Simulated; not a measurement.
# YbGe2Pd2, PBE: a self-consistent calculation at fixed positions

Program: an electronic-structure code (development build), plane waves with its own PAW datasets. The cell is strained, with displaced atoms. It was generated, and needn't be a real material.

## Input

Lengths are in Å, energies in eV and positions fractional. Keys for the starting density, mixing and convergence are left out.

```yaml
crystal:
  lattice:
    - [-0.000272, 4.297796, -0.002666]
    - [4.293806, -0.000272, -0.001113]
    - [2.148067, 2.151875, -5.013499]
  atoms:
    - { symbol: Yb, position: [0.976152, 0.017084, 0.998434] }
    - { symbol: Ge, position: [0.362969, 0.407515, 0.231492] }
    - { symbol: Ge, position: [0.651249, 0.620389, 0.728809] }
    - { symbol: Pd, position: [0.779356, 0.228482, 0.494699] }
    - { symbol: Pd, position: [0.223903, 0.695861, 0.526363] }
kpoints:
  mp_grid: { grid: [5, 5, 4], shift: [0.5, 0.0, 0.5] }
magnetization:
  spin_polarized: false
scf:
  occupations: { method: fermi_dirac }
  lower_state_search: "off"
hamiltonian:
  pseudopotentials: { kind: paw }
  xc: pbe
basis:
  ecutwfc: 420
```

## Result

- Free energy: -36333.7139 eV per cell, -7266.7428 eV per atom (its zero depends on the PAW datasets)
- Energy extrapolated to zero smearing: -36333.6271 eV per cell
- Valence electrons: 88
- k-points at the start of the run: 50
- Spin: not polarised

Electrons near each atom are the smooth valence density's integral over a sphere (radii in Å: Yb 1.40, Ge 1.40, Pd 1.40). The spheres may overlap, only waves up to 11 Å⁻¹ are summed, and the values aren't ionic charges.

| Atom | Electrons |
|---|---|
| Yb 1 | 21.96 |
| Ge 2 | 13.21 |
| Ge 3 | 13.43 |
| Pd 4 | 17.53 |
| Pd 5 | 17.53 |

Long-wave Fourier components of the smooth valence density, as its integral over the cell times exp(-iG·r), in electrons:

| h k l | d, Å | Re | Im |
|---|---|---|---|
| 0 0 1 | 5.012 | -10.1 | 2.19 |
| 1 0 1 | 3.952 | -0.74 | 1.79 |
| 1 0 0 | 3.948 | 9.79 | 3.38 |
| 0 1 1 | 3.948 | 5.22 | -2.33 |
| 0 1 0 | 3.946 | -1.37 | -1.20 |
| 1 -1 0 | 3.038 | 12.1 | 10.8 |
| 1 1 1 | 3.037 | 13.1 | -3.03 |
| 1 0 2 | 2.639 | 25.4 | 4.91 |
| 0 1 2 | 2.638 | 31.0 | 1.17 |
| 1 0 -1 | 2.636 | 23.2 | -0.58 |
| 0 1 -1 | 2.636 | 29.9 | -2.86 |
| 1 1 2 | 2.599 | 35.0 | 2.87 |
| 1 -1 1 | 2.598 | 37.8 | -1.73 |
| 1 -1 -1 | 2.597 | 30.1 | 0.34 |

This state isn't known to be the ground state.
